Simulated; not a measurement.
# Ca2In4P4, PBE: a self-consistent calculation at fixed positions

Program: an electronic-structure code (development build), plane waves with its own PAW datasets. The cell is disordered. It was generated, and needn't be a real material.

## Input

Lengths are in Å, energies in eV and positions fractional. Keys for the starting density, mixing and convergence are left out.

```yaml
crystal:
  lattice:
    - [5.188814, -0.715627, 0.770308]
    - [0.42753, 6.876291, -0.773675]
    - [0.420282, 0.714769, 7.00777]
  atoms:
    - { symbol: Ca, position: [0.056017, 0.22808, 0.247168] }
    - { symbol: Ca, position: [0.634568, 0.263404, 0.923255] }
    - { symbol: In, position: [0.789779, 0.613218, 0.419864] }
    - { symbol: In, position: [0.545144, 0.935395, 0.257153] }
    - { symbol: In, position: [0.700326, 0.733035, 0.880731] }
    - { symbol: In, position: [0.220827, 0.773969, 0.619076] }
    - { symbol: P, position: [0.2088, 0.536049, 0.941041] }
    - { symbol: P, position: [0.221939, 0.901295, 0.989554] }
    - { symbol: P, position: [0.11255, 0.375082, 0.634793] }
    - { symbol: P, position: [0.544526, 0.242404, 0.514436] }
kpoints:
  mp_grid: { grid: [4, 3, 3], shift: [0.0, 0.5, 0.0] }
magnetization:
  spin_polarized: false
scf:
  occupations: { method: fermi_dirac }
  lower_state_search: "off"
hamiltonian:
  pseudopotentials: { kind: paw }
  xc: pbe
basis:
  ecutwfc: 420
```

## Result

- Free energy: -29048.2933 eV per cell, -2904.8293 eV per atom (its zero depends on the PAW datasets)
- Energy extrapolated to zero smearing: -29048.2166 eV per cell
- Valence electrons: 92
- k-points at the start of the run: 19
- Spin: not polarised

Electrons near each atom are the smooth valence density's integral over a sphere (radii in Å: Ca 1.40, In 1.40, P 1.39). The spheres may overlap, only waves up to 11 Å⁻¹ are summed, and the values aren't ionic charges.

| Atom | Electrons |
|---|---|
| Ca 1 | 8.46 |
| Ca 2 | 8.42 |
| In 3 | 11.39 |
| In 4 | 11.50 |
| In 5 | 11.44 |
| In 6 | 11.46 |
| P 7 | 4.35 |
| P 8 | 4.33 |
| P 9 | 4.30 |
| P 10 | 4.28 |

Long-wave Fourier components of the smooth valence density, as the integral over the cell of the density times exp(-iG·r), in electrons:

| h k l | d, Å | Re | Im |
|---|---|---|---|
| 0 0 1 | 6.929 | -1.71 | -0.74 |
| 0 1 0 | 6.904 | -0.55 | 14.0 |
| 1 0 0 | 5.178 | -5.85 | 7.66 |
| 0 1 1 | 4.917 | -3.74 | -14.7 |
| 0 1 -1 | 4.865 | 13.8 | 4.40 |
| 1 0 1 | 4.585 | -1.25 | 4.94 |
| 1 -1 0 | 4.334 | -8.43 | -2.59 |
| 1 1 0 | 3.974 | -12.3 | -9.11 |
| 1 -1 1 | 3.954 | 12.8 | 6.10 |
| 1 0 -1 | 3.816 | -10.9 | 4.61 |
| 1 1 1 | 3.697 | -8.52 | 18.0 |
| 0 0 2 | 3.464 | 0.64 | 11.9 |
| 0 2 0 | 3.452 | -20.7 | 1.12 |
| 1 -1 -1 | 3.447 | -3.77 | 6.84 |

This state isn't known to be the ground state.
